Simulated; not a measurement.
# Dy2Cl2O4H4, r2SCAN: a self-consistent calculation at fixed positions

Program: an electronic-structure code (development build), plane waves with its own PAW datasets. The cell is a slab in vacuum. It was generated, and needn't be a real material.

## Input

Lengths are in Å, energies in eV and positions fractional. Keys for the starting density, mixing and convergence are left out.

```yaml
crystal:
  lattice:
    - [7.500952, 0.0, 0.0]
    - [1.638177, -5.936059, 0.0]
    - [0.0, 0.0, 13.754779]
  atoms:
    - { symbol: Dy, position: [0.905237, 0.281716, 0.024456] }
    - { symbol: Dy, position: [0.20943, 0.678659, 0.086207] }
    - { symbol: Cl, position: [0.8006, 0.165098, 0.210663] }
    - { symbol: Cl, position: [0.575327, 0.71653, 0.127912] }
    - { symbol: O, position: [0.191826, 0.075314, 0.089661] }
    - { symbol: O, position: [0.93062, 0.891273, 0.018492] }
    - { symbol: H, position: [0.292453, 0.102004, 0.058361] }
    - { symbol: H, position: [0.826437, 0.858277, 0.051511] }
    - { symbol: O, position: [0.999054, 0.500095, 0.146699] }
    - { symbol: O, position: [0.372209, 0.382532, 0.187096] }
    - { symbol: H, position: [0.895758, 0.600983, 0.180889] }
    - { symbol: H, position: [0.47815, 0.279703, 0.156298] }
kpoints:
  mp_grid: { grid: [3, 3, 1], shift: [0.5, 0.0, 0.0] }
magnetization:
  spin_polarized: false
scf:
  occupations: { method: fermi_dirac }
  lower_state_search: standard
hamiltonian:
  pseudopotentials: { kind: paw }
  xc: r2scan
basis:
  ecutwfc: 500
```

## Result

- Free energy: -25738.9660 eV per cell, -2144.9138 eV per atom (its zero depends on the PAW datasets)
- Energy extrapolated to zero smearing: -25738.6725 eV per cell
- Valence electrons: 82
- k-points at the start of the run: 5
- Spin: not polarised

Electrons near each atom are the smooth valence density's integral over a sphere (radii in Å: Dy 1.40, Cl 1.28, O 0.95, H 0.66). The spheres may overlap, only waves up to 11 Å⁻¹ are summed, and the values aren't ionic charges.

| Atom | Electrons |
|---|---|
| Dy 1 | 17.72 |
| Dy 2 | 17.70 |
| Cl 3 | 6.13 |
| Cl 4 | 6.17 |
| O 5 | 5.86 |
| O 6 | 5.85 |
| H 7 | 1.19 |
| H 8 | 1.04 |
| O 9 | 5.82 |
| O 10 | 5.71 |
| H 11 | 1.02 |
| H 12 | 1.05 |

Long-wave Fourier components of the smooth valence density, as its integral over the cell times exp(-iG·r), in electrons:

| h k l | d, Å | Re | Im |
|---|---|---|---|
| 0 0 1 | 13.755 | 61.3 | -41.4 |
| 1 0 0 | 7.231 | 24.8 | -5.12 |
| 0 0 2 | 6.877 | 22.1 | -49.3 |
| 1 0 1 | 6.400 | 18.0 | -9.89 |
| 1 0 -1 | 6.400 | 29.2 | 0.00 |
| 0 1 0 | 5.936 | -8.76 | -3.63 |
| 0 1 1 | 5.450 | -5.51 | 7.29 |
| 0 1 -1 | 5.450 | -4.49 | -8.36 |
| 1 1 0 | 5.337 | 17.8 | -2.91 |
| 1 0 2 | 4.983 | 7.64 | -9.72 |
| 1 0 -2 | 4.983 | 33.3 | 8.30 |
| 1 1 1 | 4.975 | 18.1 | -12.5 |
| 1 1 -1 | 4.975 | 10.9 | 0.00 |
| 0 0 3 | 4.585 | -0.51 | -31.1 |

This state isn't known to be the ground state.
